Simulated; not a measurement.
# CH4, r2SCAN: a self-consistent calculation at fixed positions

Program: an electronic-structure code (development build), plane waves with its own PAW datasets. The system is an isolated atom, molecule or cluster in a periodic box.

## Input

Lengths are in Å, energies in eV and positions fractional. Keys for the starting density, mixing and convergence are left out.

```yaml
crystal:
  lattice:
    - [9.331613, 0.0, 0.0]
    - [0.0, 9.299811, 0.0]
    - [0.0, 0.0, 9.325437]
  atoms:
    - { symbol: C, position: [0.514571204, 0.484051219, 0.516042407] }
    - { symbol: H, position: [0.568428586, 0.511735265, 0.418722745] }
    - { symbol: H, position: [0.418445641, 0.422676564, 0.490396443] }
    - { symbol: H, position: [0.480845905, 0.580123451, 0.572210614] }
    - { symbol: H, position: [0.581554359, 0.419876549, 0.581277255] }
kpoints:
  mp_grid: { grid: [1, 1, 1], shift: [0.0, 0.0, 0.0] }
magnetization:
  spin_polarized: false
scf:
  occupations: { method: gaussian, width: 0.0765 }
  lower_state_search: "off"
hamiltonian:
  pseudopotentials: { kind: paw }
  xc: r2scan
basis:
  ecutwfc: 500
```

## Result

- Free energy: -316.6693 eV per cell, -63.3339 eV per atom (its zero depends on the PAW datasets)
- Energy extrapolated to zero smearing: -316.6693 eV per cell
- Valence electrons: 8
- k-points at the start of the run: 1
- Spin: not polarised

Electrons near each atom are the smooth valence density's integral over a sphere (radii in Å: C 1.06, H 0.66). The spheres may overlap, only waves up to 11 Å⁻¹ are summed, and the values aren't ionic charges.

| Atom | Electrons |
|---|---|
| C 1 | 4.68 |
| H 2 | 0.90 |
| H 3 | 0.88 |
| H 4 | 0.88 |
| H 5 | 0.92 |

Long-wave Fourier components of the smooth valence density, as its integral over the cell times exp(-iG·r), in electrons:

| h k l | d, Å | Re | Im |
|---|---|---|---|
| 1 0 0 | 9.332 | -7.27 | 0.63 |
| 0 0 1 | 9.325 | -7.26 | 0.74 |
| 0 1 0 | 9.300 | -7.25 | -0.75 |
| 1 0 1 | 6.596 | 6.56 | -1.20 |
| 1 0 -1 | 6.596 | 6.65 | 0.17 |
| 1 1 0 | 6.587 | 6.66 | 0.02 |
| 1 -1 0 | 6.587 | 6.54 | -1.23 |
| 0 1 1 | 6.585 | 6.66 | 0.09 |
| 0 1 -1 | 6.585 | 6.53 | 1.32 |
| 1 1 1 | 5.380 | -6.06 | 0.61 |
| 1 1 -1 | 5.380 | -6.03 | -0.80 |
| 1 -1 1 | 5.380 | -5.91 | 1.54 |
| 1 -1 -1 | 5.380 | -6.04 | 0.64 |
| 2 0 0 | 4.666 | 5.45 | -1.02 |

This state isn't known to be the ground state.
